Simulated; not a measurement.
# Se4Cu2Al2, PBEsol with spin-orbit coupling: a self-consistent calculation at fixed positions

Program: an electronic-structure code (development build), plane waves with its own PAW datasets. The cell is a known structure type with other elements put in, then strained and with its atoms displaced. It was generated, and needn't be a real material. It carries a charge of +1 e.

## Input

Lengths are in Å, energies in eV and positions fractional. Keys for the starting density, mixing and convergence are left out.

```yaml
crystal:
  lattice:
    - [0.003325, 5.692899, 0.040169]
    - [5.58495, 0.003325, -0.008718]
    - [2.802748, 2.80844, -5.625392]
  atoms:
    - { symbol: Se, position: [0.385233, 0.356825, 0.74677] }
    - { symbol: Se, position: [0.634316, 0.128538, 0.249946] }
    - { symbol: Se, position: [0.877382, 0.866627, 0.757332] }
    - { symbol: Se, position: [0.103977, 0.616978, 0.263828] }
    - { symbol: Cu, position: [0.013592, 0.997624, 4.3e-05] }
    - { symbol: Cu, position: [0.756904, 0.243885, 0.495018] }
    - { symbol: Al, position: [0.495496, 0.509138, 0.006414] }
    - { symbol: Al, position: [0.244962, 0.754572, 0.504204] }
kpoints:
  mp_grid: { grid: [4, 4, 3], shift: [0.5, 0.5, 0.5] }
magnetization:
  noncollinear: true
  spin_orbit: true
scf:
  occupations: { method: fermi_dirac, width: 0.0179 }
hamiltonian:
  pseudopotentials: { kind: paw_fr }
  xc: pbesol
total_charge: 1
basis:
  ecutwfc: 420
```

## Result

- Free energy: -35936.4758 eV per cell, -4492.0595 eV per atom (its zero depends on the PAW datasets)
- Energy extrapolated to zero smearing: -35936.4713 eV per cell
- Valence electrons: 107
- k-points at the start of the run: 24
- Spin: spinor wavefunctions, with every site's spin moment under 0.01 μB

Electrons near each atom are the smooth valence density's integral over a sphere (radii in Å: Se 1.40, Cu 1.40, Al 1.40). The spheres may overlap, only waves up to 11 Å⁻¹ are summed, and the values aren't ionic charges.

| Atom | Electrons |
|---|---|
| Se 1 | 15.02 |
| Se 2 | 15.04 |
| Se 3 | 15.08 |
| Se 4 | 15.08 |
| Cu 5 | 18.48 |
| Cu 6 | 18.56 |
| Al 7 | 1.98 |
| Al 8 | 1.99 |

Long-wave Fourier components of the smooth valence density, as the integral over the cell of the density times exp(-iG·r), in electrons:

| h k l | d, Å | Re | Im |
|---|---|---|---|
| 0 0 1 | 5.641 | -0.85 | -0.53 |
| 1 0 0 | 5.111 | 17.6 | 16.4 |
| 1 0 1 | 5.054 | 16.4 | -17.8 |
| 0 1 1 | 5.011 | 15.5 | 17.0 |
| 0 1 0 | 4.999 | 16.1 | -16.4 |
| 1 1 1 | 3.989 | -0.10 | -2.21 |
| 1 -1 0 | 3.984 | -0.20 | -3.96 |
| 1 -1 -1 | 3.273 | 30.1 | -48.6 |
| 1 1 0 | 3.269 | 29.1 | 44.4 |
| 1 1 2 | 3.245 | 30.7 | -45.8 |
| 1 -1 1 | 3.236 | 34.6 | 43.1 |
| 1 0 -1 | 3.158 | 11.8 | -12.7 |
| 0 1 2 | 3.124 | 13.4 | -13.3 |
| 1 0 2 | 3.118 | 13.2 | 13.6 |

This state isn't known to be the ground state.
